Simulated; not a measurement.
# Hg2, r2SCAN: a self-consistent calculation at fixed positions

Program: an electronic-structure code (development build), plane waves with its own PAW datasets. The cell is a known structure type with other elements put in, at an estimated volume. It was generated, and needn't be a real material.

## Input

Lengths are in Å, energies in eV and positions fractional. Keys for the starting density, mixing and convergence are left out.

```yaml
crystal:
  lattice:
    - [3.233571, 0.0, 0.0]
    - [-1.616786, 2.800357, 0.0]
    - [0.0, 0.0, 6.0142]
  atoms:
    - { symbol: Hg, position: [0.33333, 0.66667, 0.25] }
    - { symbol: Hg, position: [0.66666, 0.33333, 0.75] }
kpoints:
  mp_grid: { grid: [6, 6, 3], shift: [0.0, 0.0, 0.0] }
magnetization:
  spin_polarized: false
scf:
  occupations: { method: gaussian, width: 0.0312 }
  lower_state_search: "off"
hamiltonian:
  pseudopotentials: { kind: paw }
  xc: r2scan
basis:
  ecutwfc: 500
```

## Result

- Free energy: -27655.5868 eV per cell, -13827.7934 eV per atom (its zero depends on the PAW datasets)
- Energy extrapolated to zero smearing: -27655.5854 eV per cell
- Valence electrons: 40
- k-points at the start of the run: 14
- Spin: not polarised

Electrons near each atom are the smooth valence density's integral over a sphere (radii in Å: Hg 1.40). The spheres may overlap, only waves up to 11 Å⁻¹ are summed, and the values aren't ionic charges.

| Atom | Electrons |
|---|---|
| Hg 1 | 18.51 |
| Hg 2 | 18.51 |

Long-wave Fourier components of the smooth valence density, as its integral over the cell times exp(-iG·r), in electrons:

| h k l | d, Å | Re | Im |
|---|---|---|---|
| 0 0 2 | 3.007 | -25.1 | 0.00 |
| 0 1 0 | 2.800 | -11.8 | 0.00 |
| 1 0 0 | 2.800 | -11.8 | 0.00 |
| 1 -1 0 | 2.800 | -11.8 | 0.00 |
| 0 1 1 | 2.539 | 18.5 | 0.00 |
| 0 1 -1 | 2.539 | -18.5 | 0.00 |
| 1 0 1 | 2.539 | -18.5 | 0.00 |
| 1 0 -1 | 2.539 | 18.5 | 0.00 |
| 1 -1 1 | 2.539 | 18.5 | 0.00 |
| 1 -1 -1 | 2.539 | -18.5 | 0.00 |
| 0 1 2 | 2.049 | 8.11 | 0.00 |
| 0 1 -2 | 2.049 | 8.11 | 0.00 |
| 1 0 2 | 2.049 | 8.11 | 0.00 |
| 1 0 -2 | 2.049 | 8.11 | 0.00 |

This state isn't known to be the ground state.
